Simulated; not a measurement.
# NiO2H2, PBE: a self-consistent calculation at fixed positions

Program: an electronic-structure code (development build), plane waves with its own PAW datasets. The cell is strained, with displaced atoms. It was generated, and needn't be a real material.

## Input

Lengths are in Å, energies in eV and positions fractional. Keys for the starting density, mixing and convergence are left out.

```yaml
crystal:
  lattice:
    - [3.086847, 0.112328, 0.066477]
    - [-1.446145, 2.642264, 0.069283]
    - [0.097925, 0.174385, 4.542872]
  atoms:
    - { symbol: Ni, position: [0.002569, 0.960326, 0.987013] }
    - { symbol: O, position: [0.30691, 0.639985, 0.195964] }
    - { symbol: O, position: [0.66428, 0.334907, 0.761486] }
    - { symbol: H, position: [0.326895, 0.66805, 0.473046] }
    - { symbol: H, position: [0.702446, 0.379406, 0.54483] }
kpoints:
  mp_grid: { grid: [6, 7, 4], shift: [0.0, 0.5, 0.0] }
magnetization:
  spin_polarized: false
scf:
  occupations: { method: gaussian, width: 0.1859 }
  lower_state_search: "off"
hamiltonian:
  pseudopotentials: { kind: paw }
  xc: pbe
basis:
  ecutwfc: 420
```

## Result

- Free energy: -7003.7147 eV per cell, -1400.7429 eV per atom (its zero depends on the PAW datasets)
- Energy extrapolated to zero smearing: -7003.6844 eV per cell
- Valence electrons: 32
- k-points at the start of the run: 86
- Spin: not polarised

Electrons near each atom are the smooth valence density's integral over a sphere (radii in Å: Ni 1.38, O 0.95, H 0.66). The spheres may overlap, only waves up to 11 Å⁻¹ are summed, and the values aren't ionic charges.

| Atom | Electrons |
|---|---|
| Ni 1 | 17.92 |
| O 2 | 5.64 |
| O 3 | 5.82 |
| H 4 | 0.59 |
| H 5 | 1.02 |

Long-wave Fourier components of the smooth valence density, as its integral over the cell times exp(-iG·r), in electrons:

| h k l | d, Å | Re | Im |
|---|---|---|---|
| 0 0 1 | 4.530 | 16.3 | 1.65 |
| 1 0 0 | 2.756 | 9.02 | -0.47 |
| 0 1 0 | 2.688 | 7.16 | 2.84 |
| 1 -1 0 | 2.595 | 7.82 | -3.40 |
| 1 0 1 | 2.435 | 5.07 | -0.87 |
| 0 1 1 | 2.390 | 16.9 | 4.81 |
| 1 0 -1 | 2.282 | 17.6 | -1.37 |
| 0 0 2 | 2.265 | 5.78 | 0.08 |
| 1 -1 -1 | 2.254 | 4.44 | -3.06 |
| 1 -1 1 | 2.249 | 17.0 | -1.38 |
| 0 1 -1 | 2.240 | 5.29 | 2.29 |
| 1 0 2 | 1.816 | 9.88 | 1.46 |
| 0 1 2 | 1.799 | 12.3 | 5.47 |
| 1 -1 -2 | 1.709 | 8.73 | -3.89 |

This state isn't known to be the ground state.
